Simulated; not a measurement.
# Fe2F4, PBE +U: a self-consistent calculation at fixed positions

Program: an electronic-structure code (development build), plane waves with its own PAW datasets. The cell is a known structure type with other elements put in, at an estimated volume. It was generated, and needn't be a real material.

## Input

Lengths are in Å, energies in eV and positions fractional. Keys for the starting density, mixing and convergence are left out.

```yaml
crystal:
  lattice:
    - [4.709847, 0.0, 0.0]
    - [0.0, 4.709847, 0.0]
    - [0.0, 0.0, 3.123489]
  symmetry: { detect: false, time_reversal: true }
  atoms:
    - { symbol: Fe, position: [0.0, 0.0, 0.0], spin: 4.0 }
    - { symbol: Fe, position: [0.5, 0.5, 0.5], spin: 4.0 }
    - { symbol: F, position: [0.30356, 0.30356, 0.0] }
    - { symbol: F, position: [0.19644, 0.80356, 0.5] }
    - { symbol: F, position: [0.69644, 0.69644, 0.0] }
    - { symbol: F, position: [0.80356, 0.19644, 0.5] }
kpoints:
  mp_grid: { grid: [4, 4, 6], shift: [0.0, 0.0, 0.0] }
magnetization:
  spin_polarized: true
scf:
  occupations: { method: fermi_dirac }
  lower_state_search: standard
hamiltonian:
  pseudopotentials: { kind: paw }
  xc: pbe
  hubbard:
    projectors: all-electron-ortho-atomic
    sites: [{ species: Fe, l: d, u_eff: 3.22 }]
    double_counting: amf
basis:
  ecutwfc: 420
```

## Result

- Free energy: -12198.5017 eV per cell, -2033.0836 eV per atom (its zero depends on the PAW datasets)
- Energy extrapolated to zero smearing: -12198.5017 eV per cell
- Valence electrons: 60
- k-points at the start of the run: 52
- Spin: collinear, with every site's spin moment under 0.01 μB

Electrons near each atom are the smooth valence density's integral over a sphere (radii in Å: Fe 1.40, F 0.96). The spheres may overlap, only waves up to 11 Å⁻¹ are summed, and the values aren't ionic charges.

| Atom | Electrons |
|---|---|
| Fe 1 | 15.63 |
| Fe 2 | 15.63 |
| F 3 | 6.75 |
| F 4 | 6.75 |
| F 5 | 6.75 |
| F 6 | 6.75 |

Long-wave Fourier components of the smooth valence density, as its integral over the cell times exp(-iG·r), in electrons:

| h k l | d, Å | Re | Im |
|---|---|---|---|
| 1 1 0 | 3.330 | 26.3 | 0.00 |
| 1 -1 0 | 3.330 | 26.3 | 0.00 |
| 0 1 1 | 2.603 | 14.2 | 0.00 |
| 0 1 -1 | 2.603 | 14.2 | 0.00 |
| 1 0 1 | 2.603 | 14.2 | 0.00 |
| 1 0 -1 | 2.603 | 14.2 | 0.00 |
| 0 2 0 | 2.355 | 4.94 | 0.00 |
| 2 0 0 | 2.355 | 4.94 | 0.00 |
| 1 1 1 | 2.278 | -16.1 | 0.00 |
| 1 1 -1 | 2.278 | -16.1 | 0.00 |
| 1 -1 1 | 2.278 | 16.1 | 0.00 |
| 1 -1 -1 | 2.278 | 16.1 | 0.00 |
| 1 2 0 | 2.106 | 9.93 | 0.00 |
| 1 -2 0 | 2.106 | -9.93 | 0.00 |

This state isn't known to be the ground state.
